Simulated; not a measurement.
# Ba2O2, a composed functional: a self-consistent calculation at fixed positions

Program: an electronic-structure code (development build), plane waves with its own PAW datasets. The cell is strained, with displaced atoms. It was generated, and needn't be a real material.

## Input

Lengths are in Å, energies in eV and positions fractional. Keys for the starting density, mixing and convergence are left out.

```yaml
crystal:
  lattice:
    - [-2.790382, -0.060437, 2.799712]
    - [2.734122, -0.025697, 2.743453]
    - [0.03474, 5.493152, -0.086134]
  atoms:
    - { symbol: Ba, position: [0.021878, 0.944385, 0.00632] }
    - { symbol: Ba, position: [0.507248, 0.478777, 0.462943] }
    - { symbol: O, position: [0.026717, 0.043253, 0.547486] }
    - { symbol: O, position: [0.448573, 0.488849, 0.993297] }
kpoints:
  mp_grid: { grid: [5, 5, 4], shift: [0.0, 0.5, 0.0] }
magnetization:
  spin_polarized: false
scf:
  occupations: { method: fermi_dirac }
  lower_state_search: "off"
hamiltonian:
  pseudopotentials: { kind: paw }
  xc: { exchange: pbe, correlation: pbe }
basis:
  ecutwfc: 420
```

## Result

- Free energy: -13038.6894 eV per cell, -3259.6723 eV per atom (its zero depends on the PAW datasets)
- Energy extrapolated to zero smearing: -13038.6894 eV per cell
- Valence electrons: 32
- k-points at the start of the run: 51
- Spin: not polarised

Electrons near each atom are the smooth valence density's integral over a sphere (radii in Å: Ba 1.40, O 0.95). The spheres may overlap, only waves up to 11 Å⁻¹ are summed, and the values aren't ionic charges.

| Atom | Electrons |
|---|---|
| Ba 1 | 7.47 |
| Ba 2 | 7.44 |
| O 3 | 5.58 |
| O 4 | 5.61 |

Long-wave Fourier components of the smooth valence density, as its integral over the cell times exp(-iG·r), in electrons:

| h k l | d, Å | Re | Im |
|---|---|---|---|
| 0 0 1 | 5.491 | 0.45 | 0.09 |
| 1 0 0 | 3.951 | 0.17 | -3.06 |
| 0 1 0 | 3.873 | -0.45 | -0.73 |
| 1 0 -1 | 3.255 | -1.69 | -3.45 |
| 0 1 -1 | 3.185 | -2.21 | 0.81 |
| 1 0 1 | 3.161 | -1.24 | 0.47 |
| 0 1 1 | 3.145 | -1.60 | 4.52 |
| 1 1 0 | 2.770 | 13.9 | 0.70 |
| 1 -1 0 | 2.762 | 14.1 | -0.33 |
| 0 0 2 | 2.745 | 13.4 | -1.03 |
| 1 1 -1 | 2.505 | -0.24 | 2.94 |
| 1 -1 -1 | 2.479 | 0.21 | -0.68 |
| 1 -1 1 | 2.455 | -0.39 | 0.60 |
| 1 1 1 | 2.443 | 0.73 | 3.86 |

This state isn't known to be the ground state.
